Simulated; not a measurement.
# Tl2Sn2, r2SCAN: a self-consistent calculation at fixed positions

Program: an electronic-structure code (development build), plane waves with its own PAW datasets. The cell matches entry 1539744 of the Crystallography Open Database, at 0.991 times its volume per atom.

## Input

Lengths are in Å, energies in eV and positions fractional. Keys for the starting density, mixing and convergence are left out.

```yaml
crystal:
  lattice:
    - [5.096291, 0.0, 0.0]
    - [0.0, 5.096291, 0.0]
    - [0.0, 0.0, 4.361555]
  atoms:
    - { symbol: Tl, position: [0.5, 0.5, 0.0] }
    - { symbol: Sn, position: [0.0, 0.5, 0.5] }
    - { symbol: Sn, position: [0.5, 0.0, 0.5] }
    - { symbol: Tl, position: [0.0, 0.0, 0.0] }
kpoints:
  mp_grid: { grid: [4, 4, 4], shift: [0.0, 0.0, 0.0] }
magnetization:
  spin_polarized: false
scf:
  occupations: { method: cold, width: 0.1092 }
  lower_state_search: "off"
hamiltonian:
  pseudopotentials: { kind: paw }
  xc: r2scan
basis:
  ecutwfc: 500
```

## Result

- Free energy: -34993.6370 eV per cell, -8748.4093 eV per atom (its zero depends on the PAW datasets)
- Energy extrapolated to zero smearing: -34993.6388 eV per cell
- Valence electrons: 54
- k-points at the start of the run: 18
- Spin: not polarised

Electrons near each atom are the smooth valence density's integral over a sphere (radii in Å: Tl 1.40, Sn 1.40). The spheres may overlap, only waves up to 11 Å⁻¹ are summed, and the values aren't ionic charges.

| Atom | Electrons |
|---|---|
| Tl 1 | 11.28 |
| Sn 2 | 12.09 |
| Sn 3 | 12.09 |
| Tl 4 | 11.28 |

Long-wave Fourier components of the smooth valence density, as its integral over the cell times exp(-iG·r), in electrons:

| h k l | d, Å | Re | Im |
|---|---|---|---|
| 0 0 1 | 4.362 | -2.17 | 0.00 |
| 1 1 0 | 3.604 | -2.25 | 0.00 |
| 1 -1 0 | 3.604 | -2.25 | 0.00 |
| 1 1 1 | 2.778 | 27.8 | 0.00 |
| 1 1 -1 | 2.778 | 27.8 | 0.00 |
| 1 -1 1 | 2.778 | 27.8 | 0.00 |
| 1 -1 -1 | 2.778 | 27.8 | 0.00 |
| 0 2 0 | 2.548 | 25.2 | 0.00 |
| 2 0 0 | 2.548 | 25.2 | 0.00 |
| 0 2 1 | 2.200 | -2.69 | 0.00 |
| 0 2 -1 | 2.200 | -2.69 | 0.00 |
| 2 0 1 | 2.200 | -2.69 | 0.00 |
| 2 0 -1 | 2.200 | -2.69 | 0.00 |
| 0 0 2 | 2.181 | 20.5 | 0.00 |

This state isn't known to be the ground state.
